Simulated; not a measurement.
# In2Co3S2, PBE: a self-consistent calculation at fixed positions

Program: an electronic-structure code (development build), plane waves with its own PAW datasets. The cell is strained, with displaced atoms. It was generated, and needn't be a real material.

## Input

Lengths are in Å, energies in eV and positions fractional. Keys for the starting density, mixing and convergence are left out.

```yaml
crystal:
  lattice:
    - [-0.007336, -2.994764, 4.247359]
    - [2.543854, -1.587584, -4.248712]
    - [2.808948, 1.55337, 4.215657]
  atoms:
    - { symbol: In, position: [0.014472, 0.999673, 0.960457] }
    - { symbol: Co, position: [0.984603, 0.51789, 0.538414] }
    - { symbol: Co, position: [0.494256, 0.00379, 0.472916] }
    - { symbol: Co, position: [0.048778, 0.043431, 0.510189] }
    - { symbol: S, position: [0.694503, 0.23524, 0.853995] }
    - { symbol: S, position: [0.253323, 0.756363, 0.228276] }
    - { symbol: In, position: [0.460003, 0.506124, 0.47131] }
kpoints:
  mp_grid: { grid: [4, 4, 4], shift: [0.0, 0.5, 0.5] }
magnetization:
  spin_polarized: false
scf:
  occupations: { method: fermi_dirac }
  lower_state_search: "off"
hamiltonian:
  pseudopotentials: { kind: paw }
  xc: pbe
basis:
  ecutwfc: 420
```

## Result

- Free energy: -28377.3134 eV per cell, -4053.9019 eV per atom (its zero depends on the PAW datasets)
- Energy extrapolated to zero smearing: -28377.2340 eV per cell
- Valence electrons: 89
- k-points at the start of the run: 32
- Spin: not polarised

Electrons near each atom are the smooth valence density's integral over a sphere (radii in Å: In 1.40, Co 1.39, S 1.32). The spheres may overlap, only waves up to 11 Å⁻¹ are summed, and the values aren't ionic charges.

| Atom | Electrons |
|---|---|
| In 1 | 11.61 |
| Co 2 | 17.41 |
| Co 3 | 17.80 |
| Co 4 | 17.93 |
| S 5 | 5.62 |
| S 6 | 6.74 |
| In 7 | 11.74 |

Long-wave Fourier components of the smooth valence density, as its integral over the cell times exp(-iG·r), in electrons:

| h k l | d, Å | Re | Im |
|---|---|---|---|
| 0 0 1 | 4.404 | -40.4 | 1.82 |
| 0 1 0 | 4.289 | 14.6 | -2.22 |
| 1 0 0 | 4.286 | 12.6 | -7.07 |
| 1 -1 1 | 4.238 | 13.0 | 1.68 |
| 1 -1 0 | 3.732 | -3.06 | -3.45 |
| 1 0 1 | 3.723 | -3.02 | 15.8 |
| 0 1 -1 | 3.723 | -2.14 | 1.54 |
| 0 1 1 | 2.675 | 5.22 | -0.26 |
| 1 0 -1 | 2.674 | 5.32 | -2.86 |
| 1 -1 2 | 2.647 | 3.86 | 2.15 |
| 1 1 0 | 2.619 | 3.17 | -4.85 |
| 1 -2 1 | 2.600 | 4.02 | 3.59 |
| 2 -1 1 | 2.598 | 5.02 | 7.19 |
| 1 -1 -1 | 2.288 | 7.89 | 0.05 |

This state isn't known to be the ground state.
